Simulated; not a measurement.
# F2O2KSi, a composed functional: a self-consistent calculation at fixed positions

Program: an electronic-structure code (development build), plane waves with its own PAW datasets. The cell is a known structure type with other elements put in, at an estimated volume. It was generated, and needn't be a real material.

## Input

Lengths are in Å, energies in eV and positions fractional. Keys for the starting density, mixing and convergence are left out.

```yaml
crystal:
  lattice:
    - [1.255031, -3.834095, 0.0]
    - [0.0, 2.122453, -3.430829]
    - [5.22904, 3.834095, 0.0]
  atoms:
    - { symbol: F, position: [0.356, 0.644, 0.068] }
    - { symbol: F, position: [0.644, 0.356, 0.932] }
    - { symbol: O, position: [0.102, 0.898, 0.306] }
    - { symbol: O, position: [0.898, 0.102, 0.694] }
    - { symbol: K, position: [0.5, 0.5, 0.5] }
    - { symbol: Si, position: [0.0, 0.0, 0.0] }
kpoints:
  mp_grid: { grid: [5, 5, 3], shift: [0.0, 0.0, 0.0] }
magnetization:
  spin_polarized: false
scf:
  occupations: { method: fermi_dirac }
  lower_state_search: "off"
hamiltonian:
  pseudopotentials: { kind: paw }
  xc: { exchange: pbe, correlation: vwn5 }
basis:
  ecutwfc: 420
```

## Result

- Free energy: -4993.6372 eV per cell, -832.2729 eV per atom (its zero depends on the PAW datasets)
- Energy extrapolated to zero smearing: -4993.5157 eV per cell
- Valence electrons: 39
- k-points at the start of the run: 24
- Spin: not polarised

Electrons near each atom are the smooth valence density's integral over a sphere (radii in Å: F 0.96, O 0.95, K 1.40, Si 1.40). The spheres may overlap, only waves up to 11 Å⁻¹ are summed, and the values aren't ionic charges.

| Atom | Electrons |
|---|---|
| F 1 | 6.65 |
| F 2 | 6.65 |
| O 3 | 5.51 |
| O 4 | 5.51 |
| K 5 | 7.94 |
| Si 6 | 3.25 |

Long-wave Fourier components of the smooth valence density, as its integral over the cell times exp(-iG·r), in electrons:

| h k l | d, Å | Re | Im |
|---|---|---|---|
| 0 0 1 | 6.051 | 3.19 | 0.00 |
| 0 1 0 | 3.431 | -4.05 | 0.00 |
| 1 -1 -1 | 3.431 | -4.05 | 0.00 |
| 1 0 0 | 3.431 | -4.05 | 0.00 |
| 0 1 1 | 3.261 | 6.49 | 0.00 |
| 1 -1 0 | 3.261 | 6.49 | 0.00 |
| 1 0 -1 | 3.261 | 6.49 | 0.00 |
| 0 0 2 | 3.026 | 6.11 | 0.00 |
| 0 1 -1 | 2.768 | -11.0 | 0.00 |
| 1 0 1 | 2.768 | -11.0 | 0.00 |
| 1 -1 -2 | 2.768 | -11.0 | 0.00 |
| 0 1 2 | 2.518 | -9.78 | 0.00 |
| 1 -1 1 | 2.518 | -9.78 | 0.00 |
| 1 0 -2 | 2.518 | -9.78 | 0.00 |

This state isn't known to be the ground state.
